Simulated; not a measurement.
# Ca4Ga4Pt4, PBEsol: a self-consistent calculation at fixed positions

Program: an electronic-structure code (development build), plane waves with its own PAW datasets. The cell is strained, with displaced atoms. It was generated, and needn't be a real material.

## Input

Lengths are in Å, energies in eV and positions fractional. Keys for the starting density, mixing and convergence are left out.

```yaml
crystal:
  lattice:
    - [6.995242, 0.05866, 0.099422]
    - [0.036164, 4.659079, 0.020438]
    - [0.10511, 0.035048, 7.630295]
  atoms:
    - { symbol: Ca, position: [0.015479, 0.257351, 0.685415] }
    - { symbol: Ca, position: [0.490021, 0.766655, 0.177996] }
    - { symbol: Ca, position: [0.510001, 0.239387, 0.80646] }
    - { symbol: Ca, position: [0.989207, 0.725277, 0.297885] }
    - { symbol: Ga, position: [0.168806, 0.257465, 0.082621] }
    - { symbol: Ga, position: [0.329536, 0.760252, 0.57742] }
    - { symbol: Ga, position: [0.669974, 0.246793, 0.41778] }
    - { symbol: Ga, position: [0.8356, 0.749017, 0.917185] }
    - { symbol: Pt, position: [0.292574, 0.258302, 0.40779] }
    - { symbol: Pt, position: [0.202615, 0.754968, 0.901978] }
    - { symbol: Pt, position: [0.817463, 0.251819, 0.09848] }
    - { symbol: Pt, position: [0.707874, 0.733008, 0.614033] }
kpoints:
  mp_grid: { grid: [3, 4, 3], shift: [0.0, 0.0, 0.5] }
magnetization:
  spin_polarized: false
scf:
  occupations: { method: cold, width: 0.0124 }
  lower_state_search: "off"
hamiltonian:
  pseudopotentials: { kind: paw }
  xc: pbesol
basis:
  ecutwfc: 420
```

## Result

- Free energy: -71693.1331 eV per cell, -5974.4278 eV per atom (its zero depends on the PAW datasets)
- Energy extrapolated to zero smearing: -71693.1329 eV per cell
- Valence electrons: 164
- k-points at the start of the run: 19
- Spin: not polarised

Electrons near each atom are the smooth valence density's integral over a sphere (radii in Å: Ca 1.40, Ga 1.40, Pt 1.40). The spheres may overlap, only waves up to 11 Å⁻¹ are summed, and the values aren't ionic charges.

| Atom | Electrons |
|---|---|
| Ca 1 | 8.51 |
| Ca 2 | 8.47 |
| Ca 3 | 8.48 |
| Ca 4 | 8.50 |
| Ga 5 | 12.15 |
| Ga 6 | 12.05 |
| Ga 7 | 11.99 |
| Ga 8 | 12.15 |
| Pt 9 | 17.01 |
| Pt 10 | 17.01 |
| Pt 11 | 17.02 |
| Pt 12 | 16.98 |

Long-wave Fourier components of the smooth valence density, as the integral over the cell of the density times exp(-iG·r), in electrons:

| h k l | d, Å | Re | Im |
|---|---|---|---|
| 0 0 1 | 7.628 | 1.27 | 1.50 |
| 1 0 0 | 6.993 | 3.39 | -1.16 |
| 1 0 1 | 5.228 | 21.6 | -1.04 |
| 1 0 -1 | 5.084 | 23.7 | 2.51 |
| 0 1 0 | 4.659 | -1.92 | -0.19 |
| 0 1 1 | 3.991 | -25.0 | 3.07 |
| 0 1 -1 | 3.961 | 28.0 | 1.66 |
| 1 1 0 | 3.906 | -3.40 | -2.61 |
| 1 -1 0 | 3.849 | -1.78 | -0.07 |
| 0 0 2 | 3.814 | 17.5 | -2.65 |
| 1 1 1 | 3.509 | 8.83 | -0.71 |
| 2 0 0 | 3.496 | -35.2 | 2.29 |
| 1 -1 1 | 3.447 | -5.63 | 4.22 |
| 1 1 -1 | 3.445 | 7.69 | -0.29 |

This state isn't known to be the ground state.
